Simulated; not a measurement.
# Si3GeF16, PBE: a self-consistent calculation at fixed positions

Program: an electronic-structure code (development build), plane waves with its own PAW datasets. The cell is a crystal's, with a point defect. It was generated, and needn't be a real material.

## Input

Lengths are in Å, energies in eV and positions fractional. Keys for the starting density, mixing and convergence are left out.

```yaml
crystal:
  lattice:
    - [-2.649165, 8.024061, 2.639314]
    - [2.679365, 2.67733, 7.940213]
    - [2.657243, 2.677404, -2.639389]
  atoms:
    - { symbol: Si, position: [0.008346, 0.999508, 0.018295] }
    - { symbol: Si, position: [0.491266, 0.496503, 0.996154] }
    - { symbol: Ge, position: [0.511048, 0.988662, 0.47931] }
    - { symbol: Si, position: [0.991702, 0.503141, 0.511197] }
    - { symbol: F, position: [0.007854, 0.184284, 0.176526] }
    - { symbol: F, position: [0.490826, 0.662631, 0.158502] }
    - { symbol: F, position: [0.495096, 0.177755, 0.674773] }
    - { symbol: F, position: [0.00195, 0.662117, 0.644868] }
    - { symbol: F, position: [0.325427, 0.997891, 0.682291] }
    - { symbol: F, position: [0.829319, 0.484345, 0.675202] }
    - { symbol: F, position: [0.833531, 0.997868, 0.160884] }
    - { symbol: F, position: [0.3177, 0.499753, 0.176992] }
    - { symbol: F, position: [0.987746, 0.005023, 0.660216] }
    - { symbol: F, position: [0.505041, 0.50149, 0.668646] }
    - { symbol: F, position: [0.488513, 0.016352, 0.177991] }
    - { symbol: F, position: [0.007314, 0.496466, 0.165157] }
    - { symbol: F, position: [0.686754, 0.320137, 0.018788] }
    - { symbol: F, position: [0.177537, 0.836036, 0.003453] }
    - { symbol: F, position: [0.188447, 0.309387, 0.485262] }
    - { symbol: F, position: [0.670865, 0.829342, 0.491033] }
kpoints:
  mp_grid: { grid: [3, 3, 4], shift: [0.0, 0.5, 0.0] }
magnetization:
  spin_polarized: false
scf:
  occupations: { method: fermi_dirac, width: 0.0907 }
  lower_state_search: "off"
hamiltonian:
  pseudopotentials: { kind: paw }
  xc: pbe
basis:
  ecutwfc: 420
```

## Result

- Free energy: -19146.0441 eV per cell, -957.3022 eV per atom (its zero depends on the PAW datasets)
- Energy extrapolated to zero smearing: -19146.0441 eV per cell
- Valence electrons: 138
- k-points at the start of the run: 19
- Spin: not polarised

Electrons near each atom are the smooth valence density's integral over a sphere (radii in Å: Si 1.40, Ge 1.40, F 0.96). The spheres may overlap, only waves up to 11 Å⁻¹ are summed, and the values aren't ionic charges.

| Atom | Electrons |
|---|---|
| Si 1 | 7.69 |
| Si 2 | 8.29 |
| Ge 3 | 18.11 |
| Si 4 | 8.19 |
| F 5 | 6.74 |
| F 6 | 6.84 |
| F 7 | 6.79 |
| F 8 | 6.86 |
| F 9 | 6.78 |
| F 10 | 6.79 |
| F 11 | 6.80 |
| F 12 | 6.78 |
| F 13 | 6.74 |
| F 14 | 6.85 |
| F 15 | 7.00 |
| F 16 | 6.82 |
| F 17 | 6.70 |
| F 18 | 6.84 |
| F 19 | 6.70 |
| F 20 | 6.98 |

Long-wave Fourier components of the smooth valence density, as its integral over the cell times exp(-iG·r), in electrons:

| h k l | d, Å | Re | Im |
|---|---|---|---|
| 1 0 0 | 7.541 | -9.27 | -0.99 |
| 1 1 0 | 7.524 | -9.68 | -0.95 |
| 0 1 0 | 7.519 | 9.69 | -2.26 |
| 1 0 1 | 4.356 | 7.48 | -1.05 |
| 2 1 0 | 4.351 | 8.93 | 0.83 |
| 1 -1 0 | 4.348 | -9.54 | 1.36 |
| 0 0 1 | 4.341 | -9.54 | -3.44 |
| 1 2 0 | 4.339 | -10.7 | 1.12 |
| 0 1 -1 | 4.327 | -8.65 | -0.20 |
| 1 1 1 | 3.776 | 38.9 | 1.81 |
| 2 0 0 | 3.770 | 33.1 | 1.28 |
| 1 -1 1 | 3.762 | 34.8 | 1.89 |
| 2 2 0 | 3.762 | 34.6 | -2.97 |
| 0 2 0 | 3.759 | 34.7 | 0.71 |

This state isn't known to be the ground state.
